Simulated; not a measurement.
# Rh4Sn4, PBE: a self-consistent calculation at fixed positions

Program: an electronic-structure code (development build), plane waves with its own PAW datasets. The cell matches entry 7221174 of the Crystallography Open Database, at 1.039 times its volume per atom.

## Input

Lengths are in Å, energies in eV and positions fractional. Keys for the starting density, mixing and convergence are left out.

```yaml
crystal:
  lattice:
    - [5.197883, 0.0, 0.0]
    - [0.0, 5.197883, 0.0]
    - [0.0, 0.0, 5.197883]
  atoms:
    - { symbol: Rh, position: [0.1, 0.1, 0.1] }
    - { symbol: Rh, position: [0.4, 0.9, 0.6] }
    - { symbol: Rh, position: [0.6, 0.4, 0.9] }
    - { symbol: Rh, position: [0.9, 0.6, 0.4] }
    - { symbol: Sn, position: [0.4, 0.4, 0.4] }
    - { symbol: Sn, position: [0.1, 0.6, 0.9] }
    - { symbol: Sn, position: [0.9, 0.1, 0.6] }
    - { symbol: Sn, position: [0.6, 0.9, 0.1] }
kpoints:
  mp_grid: { grid: [4, 4, 4], shift: [0.0, 0.0, 0.0] }
magnetization:
  spin_polarized: false
scf:
  occupations: { method: fermi_dirac }
  lower_state_search: "off"
hamiltonian:
  pseudopotentials: { kind: paw }
  xc: pbe
basis:
  ecutwfc: 420
```

## Result

- Free energy: -49711.8459 eV per cell, -6213.9807 eV per atom (its zero depends on the PAW datasets)
- Energy extrapolated to zero smearing: -49711.8102 eV per cell
- Valence electrons: 124
- k-points at the start of the run: 11
- Spin: not polarised

Electrons near each atom are the smooth valence density's integral over a sphere (radii in Å: Rh 1.40, Sn 1.40). The spheres may overlap, only waves up to 11 Å⁻¹ are summed, and the values aren't ionic charges.

| Atom | Electrons |
|---|---|
| Rh 1 | 16.29 |
| Rh 2 | 16.29 |
| Rh 3 | 16.29 |
| Rh 4 | 16.29 |
| Sn 5 | 12.39 |
| Sn 6 | 12.39 |
| Sn 7 | 12.39 |
| Sn 8 | 12.39 |

Long-wave Fourier components of the smooth valence density, as its integral over the cell times exp(-iG·r), in electrons:

| h k l | d, Å | Re | Im |
|---|---|---|---|
| 0 1 1 | 3.675 | 0.00 | -5.61 |
| 0 1 -1 | 3.675 | 0.00 | -5.61 |
| 1 0 1 | 3.675 | 0.00 | -5.61 |
| 1 0 -1 | 3.675 | 0.00 | 5.61 |
| 1 1 0 | 3.675 | 0.00 | -5.61 |
| 1 -1 0 | 3.675 | 0.00 | -5.61 |
| 1 1 1 | 3.001 | 5.54 | 15.3 |
| 1 1 -1 | 3.001 | 5.54 | -15.3 |
| 1 -1 1 | 3.001 | 5.54 | -15.3 |
| 1 -1 -1 | 3.001 | 5.54 | 15.3 |
| 0 0 2 | 2.599 | 20.4 | 0.00 |
| 0 2 0 | 2.599 | 20.4 | 0.00 |
| 2 0 0 | 2.599 | 20.4 | 0.00 |
| 0 1 2 | 2.325 | 0.00 | -44.7 |

This state isn't known to be the ground state.
